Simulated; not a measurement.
# BAg, r2SCAN: a self-consistent calculation at fixed positions

Program: an electronic-structure code (development build), plane waves with its own PAW datasets. The cell is a crystal's, with a point defect. It was generated, and needn't be a real material.

## Input

Lengths are in Å, energies in eV and positions fractional. Keys for the starting density, mixing and convergence are left out.

```yaml
crystal:
  lattice:
    - [3.051378, -0.017106, -0.008343]
    - [-1.540503, 2.676788, 0.017956]
    - [-0.00901, 0.017191, 3.306957]
  atoms:
    - { symbol: B, position: [0.306656, 0.635441, 0.508618] }
    - { symbol: Ag, position: [0.984842, 0.009824, 0.007932] }
kpoints:
  mp_grid: { grid: [7, 7, 5], shift: [0.0, 0.5, 0.0] }
magnetization:
  spin_polarized: false
scf:
  occupations: { method: fermi_dirac }
  lower_state_search: "off"
hamiltonian:
  pseudopotentials: { kind: paw }
  xc: r2scan
basis:
  ecutwfc: 500
```

## Result

- Free energy: -7757.7697 eV per cell, -3878.8849 eV per atom (its zero depends on the PAW datasets)
- Energy extrapolated to zero smearing: -7757.7568 eV per cell
- Valence electrons: 22
- k-points at the start of the run: 123
- Spin: not polarised

Electrons near each atom are the smooth valence density's integral over a sphere (radii in Å: B 1.15, Ag 1.40). The spheres may overlap, only waves up to 11 Å⁻¹ are summed, and the values aren't ionic charges.

| Atom | Electrons |
|---|---|
| B 1 | 2.38 |
| Ag 2 | 18.23 |

Long-wave Fourier components of the smooth valence density, as its integral over the cell times exp(-iG·r), in electrons:

| h k l | d, Å | Re | Im |
|---|---|---|---|
| 0 0 1 | 3.307 | 11.9 | -0.59 |
| 0 1 0 | 2.668 | 10.8 | 0.03 |
| 1 -1 0 | 2.662 | 10.8 | 2.68 |
| 1 0 0 | 2.636 | 10.9 | 0.16 |
| 0 1 1 | 2.087 | 9.03 | -1.32 |
| 1 -1 -1 | 2.083 | 8.82 | 1.43 |
| 0 1 -1 | 2.066 | 8.99 | -0.40 |
| 1 -1 1 | 2.063 | 8.79 | 0.55 |
| 1 0 1 | 2.062 | 8.82 | 0.78 |
| 1 0 -1 | 2.061 | 8.69 | 1.65 |
| 0 0 2 | 1.653 | 6.17 | -0.62 |
| 1 -2 0 | 1.544 | 5.30 | 1.13 |
| 1 1 0 | 1.529 | 5.30 | 0.21 |
| 2 -1 0 | 1.526 | 5.12 | 1.31 |

This state isn't known to be the ground state.
